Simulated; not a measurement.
# Si4Gd4Ru2, PBE: a self-consistent calculation at fixed positions

Program: an electronic-structure code (development build), plane waves with its own PAW datasets. The cell is a known structure type with other elements put in, then strained and with its atoms displaced. It was generated, and needn't be a real material.

## Input

Lengths are in Å, energies in eV and positions fractional. Keys for the starting density, mixing and convergence are left out.

```yaml
crystal:
  lattice:
    - [-0.050394, 4.213892, -0.011427]
    - [5.379342, -2.170883, 0.075868]
    - [-0.527171, 2.135718, -8.814847]
  atoms:
    - { symbol: Si, position: [0.369851, 0.283368, 0.563355] }
    - { symbol: Si, position: [0.672685, 0.754294, 0.443624] }
    - { symbol: Gd, position: [0.16803, 0.223543, 0.905205] }
    - { symbol: Gd, position: [0.823983, 0.745434, 0.116707] }
    - { symbol: Gd, position: [0.977412, 0.681344, 0.676346] }
    - { symbol: Gd, position: [0.000812, 0.329519, 0.333263] }
    - { symbol: Ru, position: [0.263822, 0.920688, 0.389279] }
    - { symbol: Ru, position: [0.704371, 0.073482, 0.63665] }
    - { symbol: Si, position: [0.489437, 0.867602, 0.863599] }
    - { symbol: Si, position: [0.491556, 0.128001, 0.12699] }
kpoints:
  mp_grid: { grid: [5, 4, 2], shift: [0.5, 0.5, 0.0] }
magnetization:
  spin_polarized: false
scf:
  occupations: { method: fermi_dirac }
  lower_state_search: "off"
hamiltonian:
  pseudopotentials: { kind: paw }
  xc: pbe
basis:
  ecutwfc: 420
```

## Result

- Free energy: -51608.4518 eV per cell, -5160.8452 eV per atom (its zero depends on the PAW datasets)
- Energy extrapolated to zero smearing: -51606.8661 eV per cell
- Valence electrons: 120
- k-points at the start of the run: 20
- Spin: not polarised

Electrons near each atom are the smooth valence density's integral over a sphere (radii in Å: Si 1.40, Gd 1.40, Ru 1.40). The spheres may overlap, only waves up to 11 Å⁻¹ are summed, and the values aren't ionic charges.

| Atom | Electrons |
|---|---|
| Si 1 | 3.63 |
| Si 2 | 3.91 |
| Gd 3 | 15.94 |
| Gd 4 | 15.90 |
| Gd 5 | 16.01 |
| Gd 6 | 15.95 |
| Ru 7 | 15.42 |
| Ru 8 | 15.41 |
| Si 9 | 3.60 |
| Si 10 | 3.43 |

Long-wave Fourier components of the smooth valence density, as its integral over the cell times exp(-iG·r), in electrons:

| h k l | d, Å | Re | Im |
|---|---|---|---|
| 0 0 1 | 8.802 | -12.7 | 0.71 |
| 0 1 0 | 5.340 | 16.2 | 1.22 |
| 0 1 -1 | 4.714 | -8.36 | -5.16 |
| 0 1 1 | 4.431 | -3.37 | 1.68 |
| 0 0 2 | 4.401 | -5.33 | -0.21 |
| 1 -1 1 | 3.880 | 28.1 | -0.05 |
| 1 -1 0 | 3.830 | -0.38 | -4.06 |
| 1 0 0 | 3.813 | 26.7 | 1.65 |
| 1 0 1 | 3.780 | -2.90 | -2.49 |
| 0 1 -2 | 3.519 | -19.3 | -3.98 |
| 1 -1 2 | 3.325 | -1.55 | -1.32 |
| 0 1 2 | 3.285 | 31.1 | -1.53 |
| 1 0 -1 | 3.273 | 2.56 | 1.70 |
| 1 -1 -1 | 3.232 | 25.5 | 1.40 |

This state isn't known to be the ground state.
